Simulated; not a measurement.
# CuCl2F2H4, r2SCAN: a self-consistent calculation at fixed positions

Program: an electronic-structure code (development build), plane waves with its own PAW datasets. The cell is a known structure type with other elements put in, at an estimated volume. It was generated, and needn't be a real material.

## Input

Lengths are in Å, energies in eV and positions fractional. Keys for the starting density, mixing and convergence are left out.

```yaml
crystal:
  lattice:
    - [3.73314112, 4.30895118, 0.0]
    - [3.73314112, -4.30895118, 0.0]
    - [0.54745414, 0.0, -3.62844285]
  atoms:
    - { symbol: Cu, position: [0.0, 0.0, 0.0] }
    - { symbol: Cl, position: [0.23723, 0.23723, 0.4412] }
    - { symbol: Cl, position: [0.76277, 0.76277, 0.5588] }
    - { symbol: F, position: [0.2342, 0.7658, 0.0] }
    - { symbol: F, position: [0.7658, 0.2342, 0.0] }
    - { symbol: H, position: [0.40955, 0.80195, 0.977] }
    - { symbol: H, position: [0.19805, 0.59045, 0.023] }
    - { symbol: H, position: [0.59045, 0.19805, 0.023] }
    - { symbol: H, position: [0.80195, 0.40955, 0.977] }
kpoints:
  mp_grid: { grid: [3, 3, 5], shift: [0.5, 0.5, 0.5] }
magnetization:
  spin_polarized: false
scf:
  occupations: { method: methfessel_paxton, width: 0.0233 }
  lower_state_search: "off"
hamiltonian:
  pseudopotentials: { kind: paw }
  xc: r2scan
basis:
  ecutwfc: 500
```

## Result

- Free energy: -10476.8280 eV per cell, -1164.0920 eV per atom (its zero depends on the PAW datasets)
- Energy extrapolated to zero smearing: -10476.8278 eV per cell
- Valence electrons: 51
- k-points at the start of the run: 16
- Spin: not polarised

Electrons near each atom are the smooth valence density's integral over a sphere (radii in Å: Cu 1.40, Cl 1.28, F 0.96, H 0.66). The spheres may overlap, only waves up to 11 Å⁻¹ are summed, and the values aren't ionic charges.

| Atom | Electrons |
|---|---|
| Cu 1 | 18.51 |
| Cl 2 | 6.21 |
| Cl 3 | 6.21 |
| F 4 | 6.95 |
| F 5 | 6.95 |
| H 6 | 0.94 |
| H 7 | 0.94 |
| H 8 | 0.94 |
| H 9 | 0.94 |

Long-wave Fourier components of the smooth valence density, as its integral over the cell times exp(-iG·r), in electrons:

| h k l | d, Å | Re | Im |
|---|---|---|---|
| 0 1 0 | 5.607 | 18.8 | 0.00 |
| 1 0 0 | 5.607 | 18.8 | 0.00 |
| 1 -1 0 | 4.309 | 12.8 | 0.00 |
| 1 1 0 | 3.691 | 19.0 | 0.00 |
| 0 0 1 | 3.628 | 21.1 | 0.00 |
| 0 1 1 | 3.217 | 12.2 | 0.00 |
| 1 0 1 | 3.217 | 12.2 | 0.00 |
| 0 1 -1 | 2.900 | 17.0 | 0.00 |
| 1 0 -1 | 2.900 | 17.0 | 0.00 |
| 1 1 1 | 2.805 | 30.6 | 0.00 |
| 0 2 0 | 2.803 | -2.44 | 0.00 |
| 2 0 0 | 2.803 | -2.44 | 0.00 |
| 1 -1 1 | 2.776 | -2.99 | 0.00 |
| 1 -1 -1 | 2.776 | -2.99 | 0.00 |

This state isn't known to be the ground state.
